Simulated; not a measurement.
# Pu2Sb2, r2SCAN: a self-consistent calculation at fixed positions

Program: an electronic-structure code (development build), plane waves with its own PAW datasets. The cell is a known structure type with other elements put in, at an estimated volume. It was generated, and needn't be a real material.

## Input

Lengths are in Å, energies in eV and positions fractional. Keys for the starting density, mixing and convergence are left out.

```yaml
crystal:
  lattice:
    - [3.16754587, 3.16754587, 0.0]
    - [-3.16754587, 3.16754587, 0.0]
    - [0.0, 0.0, 6.33509173]
  atoms:
    - { symbol: Pu, position: [0.0, 0.0, 0.0], spin: 5.0 }
    - { symbol: Pu, position: [0.5, 0.5, 0.5], spin: 5.0 }
    - { symbol: Sb, position: [0.0, 0.0, 0.5] }
    - { symbol: Sb, position: [0.5, 0.5, 0.0] }
kpoints:
  mp_grid: { grid: [4, 4, 3], shift: [0.5, 0.5, 0.0] }
magnetization:
  spin_polarized: true
scf:
  occupations: { method: fermi_dirac }
hamiltonian:
  pseudopotentials: { kind: paw }
  xc: r2scan
basis:
  ecutwfc: 500
```

## Result

- Free energy: -43159.4115 eV per cell, -10789.8529 eV per atom (its zero depends on the PAW datasets)
- Energy extrapolated to zero smearing: -43159.3332 eV per cell
- Valence electrons: 62
- k-points at the start of the run: 24 (the crystal's symmetry wasn't imposed)
- Spin: collinear
- Total spin moment of the cell: about 10.0 μB

Electrons near each atom are the smooth valence density's integral over a sphere (radii in Å: Pu 1.40, Sb 1.40). The spheres may overlap, only waves up to 11 Å⁻¹ are summed, and the values aren't ionic charges. The spin moments are the program's own, from other spheres that don't overlap.

| Atom | Electrons | Spin moment, μB |
|---|---|---|
| Pu 1 | 13.15 | 4.93 |
| Pu 2 | 13.15 | 4.93 |
| Sb 3 | 13.33 | -0.17 |
| Sb 4 | 13.33 | -0.17 |

Long-wave Fourier components of the smooth valence density, as the integral over the cell of the density times exp(-iG·r), in electrons:

| h k l | d, Å | Re | Im |
|---|---|---|---|
| 0 1 1 | 3.658 | -2.29 | 0.00 |
| 0 1 -1 | 3.658 | -2.29 | 0.00 |
| 1 0 1 | 3.658 | -2.33 | 0.00 |
| 1 0 -1 | 3.658 | -2.33 | 0.00 |
| 1 -1 0 | 3.167 | 34.5 | 0.00 |
| 1 1 0 | 3.167 | 34.5 | 0.00 |
| 0 0 2 | 3.167 | 34.5 | 0.00 |
| 2 0 0 | 2.240 | 22.5 | 0.00 |
| 0 2 0 | 2.240 | 22.7 | 0.00 |
| 1 1 2 | 2.240 | 22.5 | 0.00 |
| 1 1 -2 | 2.240 | 22.5 | 0.00 |
| 1 -1 2 | 2.240 | 22.5 | 0.00 |
| 1 -1 -2 | 2.240 | 22.5 | 0.00 |
| 1 -2 1 | 1.910 | -4.43 | 0.00 |

This state isn't known to be the ground state. An open f shell has many self-consistent states, and a run often ends in a higher one.
